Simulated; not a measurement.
# YOs2Si2, PBE: a self-consistent calculation at fixed positions

Program: an electronic-structure code (development build), plane waves with its own PAW datasets. The cell matches entry 1538234 of the Crystallography Open Database, at 1.015 times its volume per atom.

## Input

Lengths are in Å, energies in eV and positions fractional. Keys for the starting density, mixing and convergence are left out.

```yaml
crystal:
  lattice:
    - [0.0, 4.156496, 0.0]
    - [4.156496, 0.0, 0.0]
    - [2.078248, 2.078248, -4.870119]
  atoms:
    - { symbol: "Y", position: [0.0, 0.0, 0.0] }
    - { symbol: Os, position: [0.75, 0.25, 0.5] }
    - { symbol: Os, position: [0.25, 0.75, 0.5] }
    - { symbol: Si, position: [0.375, 0.375, 0.25] }
    - { symbol: Si, position: [0.625, 0.625, 0.75] }
kpoints:
  mp_grid: { grid: [5, 5, 4], shift: [0.5, 0.5, 0.5] }
magnetization:
  spin_polarized: false
scf:
  occupations: { method: fermi_dirac }
  lower_state_search: "off"
hamiltonian:
  pseudopotentials: { kind: paw }
  xc: pbe
basis:
  ecutwfc: 420
```

## Result

- Free energy: -27892.9774 eV per cell, -5578.5955 eV per atom (its zero depends on the PAW datasets)
- Energy extrapolated to zero smearing: -27892.9296 eV per cell
- Valence electrons: 51
- k-points at the start of the run: 30
- Spin: not polarised

Electrons near each atom are the smooth valence density's integral over a sphere (radii in Å: Y 1.40, Os 1.40, Si 1.40). The spheres may overlap, only waves up to 11 Å⁻¹ are summed, and the values aren't ionic charges.

| Atom | Electrons |
|---|---|
| Y 1 | 8.86 |
| Os 2 | 15.11 |
| Os 3 | 15.11 |
| Si 4 | 4.08 |
| Si 5 | 4.08 |

Long-wave Fourier components of the smooth valence density, as its integral over the cell times exp(-iG·r), in electrons:

| h k l | d, Å | Re | Im |
|---|---|---|---|
| 0 0 1 | 4.870 | -17.7 | 0.00 |
| 0 1 0 | 3.823 | 4.07 | 0.00 |
| 0 1 1 | 3.823 | 4.07 | 0.00 |
| 1 0 0 | 3.823 | 4.07 | 0.00 |
| 1 0 1 | 3.823 | 4.07 | 0.00 |
| 1 1 1 | 2.939 | -10.7 | 0.00 |
| 1 -1 0 | 2.939 | -10.7 | 0.00 |
| 0 1 2 | 2.559 | 5.15 | 0.00 |
| 0 1 -1 | 2.559 | 5.15 | 0.00 |
| 1 0 2 | 2.559 | 5.15 | 0.00 |
| 1 0 -1 | 2.559 | 5.15 | 0.00 |
| 1 1 0 | 2.516 | 18.9 | 0.00 |
| 1 1 2 | 2.516 | 18.9 | 0.00 |
| 1 -1 1 | 2.516 | 18.9 | 0.00 |

This state isn't known to be the ground state.
